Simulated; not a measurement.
# DyBr6LiRb2, PBE: a self-consistent calculation at fixed positions

Program: an electronic-structure code (development build), plane waves with its own PAW datasets. The cell is strained, with displaced atoms. It was generated, and needn't be a real material.

## Input

Lengths are in Å, energies in eV and positions fractional. Keys for the starting density, mixing and convergence are left out.

```yaml
crystal:
  lattice:
    - [-0.03355, 7.651896, -0.038813]
    - [7.686123, -0.03355, -0.019285]
    - [3.840103, 3.836981, -5.51434]
  atoms:
    - { symbol: Dy, position: [0.996986, 0.006173, 0.010119] }
    - { symbol: Br, position: [0.262633, 0.238167, 0.498788] }
    - { symbol: Br, position: [0.740315, 0.738303, 0.511316] }
    - { symbol: Li, position: [0.505295, 0.503728, 0.000138] }
    - { symbol: Br, position: [0.24599, 0.246203, 0.008839] }
    - { symbol: Br, position: [0.266477, 0.748178, 0.984111] }
    - { symbol: Br, position: [0.751832, 0.751401, 0.001264] }
    - { symbol: Br, position: [0.759399, 0.250784, 0.989652] }
    - { symbol: Rb, position: [0.745998, 0.245205, 0.504311] }
    - { symbol: Rb, position: [0.248198, 0.757569, 0.491396] }
kpoints:
  mp_grid: { grid: [3, 3, 4], shift: [0.0, 0.5, 0.5] }
magnetization:
  spin_polarized: true
scf:
  occupations: { method: fermi_dirac }
hamiltonian:
  pseudopotentials: { kind: paw }
  xc: pbe
basis:
  ecutwfc: 420
```

## Result

- Free energy: -34061.3088 eV per cell, -3406.1309 eV per atom (its zero depends on the PAW datasets)
- Energy extrapolated to zero smearing: -34061.2140 eV per cell
- Valence electrons: 83
- k-points at the start of the run: 18
- Spin: collinear
- Total spin moment of the cell: about 5.0 μB

Electrons near each atom are the smooth valence density's integral over a sphere (radii in Å: Dy 1.40, Br 1.40, Li 1.40, Rb 1.40). The spheres may overlap, only waves up to 11 Å⁻¹ are summed, and the values aren't ionic charges. The spin moments are the program's own, from other spheres that don't overlap.

| Atom | Electrons | Spin moment, μB |
|---|---|---|
| Dy 1 | 17.81 | 4.82 |
| Br 2 | 6.12 | 0.01 |
| Br 3 | 6.13 | 0.01 |
| Li 4 | 2.57 | 0.00 |
| Br 5 | 6.16 | 0.02 |
| Br 6 | 6.11 | 0.01 |
| Br 7 | 6.13 | 0.02 |
| Br 8 | 6.16 | 0.01 |
| Rb 9 | 7.43 | 0.00 |
| Rb 10 | 7.43 | 0.00 |

Long-wave Fourier components of the smooth valence density, as its integral over the cell times exp(-iG·r), in electrons:

| h k l | d, Å | Re | Im |
|---|---|---|---|
| 0 1 1 | 6.310 | 14.0 | -1.67 |
| 1 0 1 | 6.306 | 14.7 | -0.72 |
| 0 1 0 | 6.280 | 15.6 | -0.57 |
| 1 0 0 | 6.246 | 13.9 | 0.40 |
| 0 0 1 | 5.485 | 16.4 | -0.35 |
| 1 -1 0 | 5.447 | 16.4 | 0.60 |
| 1 1 1 | 5.399 | 16.3 | -1.25 |
| 1 -1 1 | 3.872 | 19.0 | 1.07 |
| 1 1 2 | 3.869 | 18.8 | -0.75 |
| 1 -1 -1 | 3.858 | 19.0 | 4.00 |
| 0 2 1 | 3.843 | 18.8 | -1.87 |
| 1 1 0 | 3.827 | 18.9 | -1.61 |
| 2 0 1 | 3.826 | 18.9 | 0.44 |
| 1 0 2 | 3.312 | 12.0 | -1.33 |

This state isn't known to be the ground state. An open f shell has many self-consistent states, and a run often ends in a higher one.
